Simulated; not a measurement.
# B2Sn4Rh6, PBE: a self-consistent calculation at fixed positions

Program: an electronic-structure code (development build), plane waves with its own PAW datasets. The cell is a crystal's, with a point defect. It was generated, and needn't be a real material.

## Input

Lengths are in Å, energies in eV and positions fractional. Keys for the starting density, mixing and convergence are left out.

```yaml
crystal:
  lattice:
    - [3.119594, 5.608958, -0.048646]
    - [-3.218039, 5.665796, 0.098861]
    - [-0.125548, 0.024676, 5.423463]
  atoms:
    - { symbol: B, position: [0.038283, 0.001328, 0.510202] }
    - { symbol: Sn, position: [0.976159, 0.629633, 0.990601] }
    - { symbol: Sn, position: [0.594879, 0.424253, 0.001482] }
    - { symbol: Sn, position: [0.413751, 0.004858, 0.994798] }
    - { symbol: B, position: [0.991891, 0.993446, 0.03358] }
    - { symbol: Sn, position: [0.338886, 0.333686, 0.512959] }
    - { symbol: Rh, position: [0.288215, 0.748721, 0.251351] }
    - { symbol: Rh, position: [0.781715, 0.006053, 0.7463] }
    - { symbol: Rh, position: [0.028172, 0.223981, 0.210586] }
    - { symbol: Rh, position: [0.238057, 0.73406, 0.775731] }
    - { symbol: Rh, position: [0.761573, 0.99358, 0.318499] }
    - { symbol: Rh, position: [0.019875, 0.257883, 0.731004] }
kpoints:
  mp_grid: { grid: [4, 3, 4], shift: [0.5, 0.5, 0.0] }
magnetization:
  spin_polarized: false
scf:
  occupations: { method: fermi_dirac }
  lower_state_search: "off"
hamiltonian:
  pseudopotentials: { kind: paw }
  xc: pbe
basis:
  ecutwfc: 420
```

## Result

- Free energy: -62825.2895 eV per cell, -5235.4408 eV per atom (its zero depends on the PAW datasets)
- Energy extrapolated to zero smearing: -62825.2086 eV per cell
- Valence electrons: 164
- k-points at the start of the run: 24
- Spin: not polarised

Electrons near each atom are the smooth valence density's integral over a sphere (radii in Å: B 1.15, Sn 1.40, Rh 1.40). The spheres may overlap, only waves up to 11 Å⁻¹ are summed, and the values aren't ionic charges.

| Atom | Electrons |
|---|---|
| B 1 | 3.45 |
| Sn 2 | 12.65 |
| Sn 3 | 12.60 |
| Sn 4 | 12.56 |
| B 5 | 3.62 |
| Sn 6 | 12.35 |
| Rh 7 | 16.74 |
| Rh 8 | 17.04 |
| Rh 9 | 16.92 |
| Rh 10 | 16.96 |
| Rh 11 | 16.67 |
| Rh 12 | 16.63 |

Long-wave Fourier components of the smooth valence density, as its integral over the cell times exp(-iG·r), in electrons:

| h k l | d, Å | Re | Im |
|---|---|---|---|
| 1 1 0 | 5.637 | 21.6 | 8.96 |
| 0 1 0 | 5.562 | 21.7 | -6.98 |
| 1 0 0 | 5.480 | 21.0 | -12.3 |
| 0 0 1 | 5.419 | 20.5 | 3.04 |
| 0 1 1 | 3.971 | -4.15 | 7.82 |
| 1 0 -1 | 3.924 | 0.21 | -3.00 |
| 1 1 1 | 3.923 | -6.71 | -15.8 |
| 1 1 -1 | 3.890 | 6.77 | -13.9 |
| 0 1 -1 | 3.797 | -7.73 | 14.2 |
| 1 0 1 | 3.786 | -0.73 | 8.39 |
| 1 2 0 | 3.256 | -23.4 | 29.1 |
| 2 1 0 | 3.207 | -27.7 | -20.7 |
| 1 -1 0 | 3.166 | -10.9 | 27.2 |
| 1 2 1 | 2.830 | -26.4 | -18.7 |

This state isn't known to be the ground state.
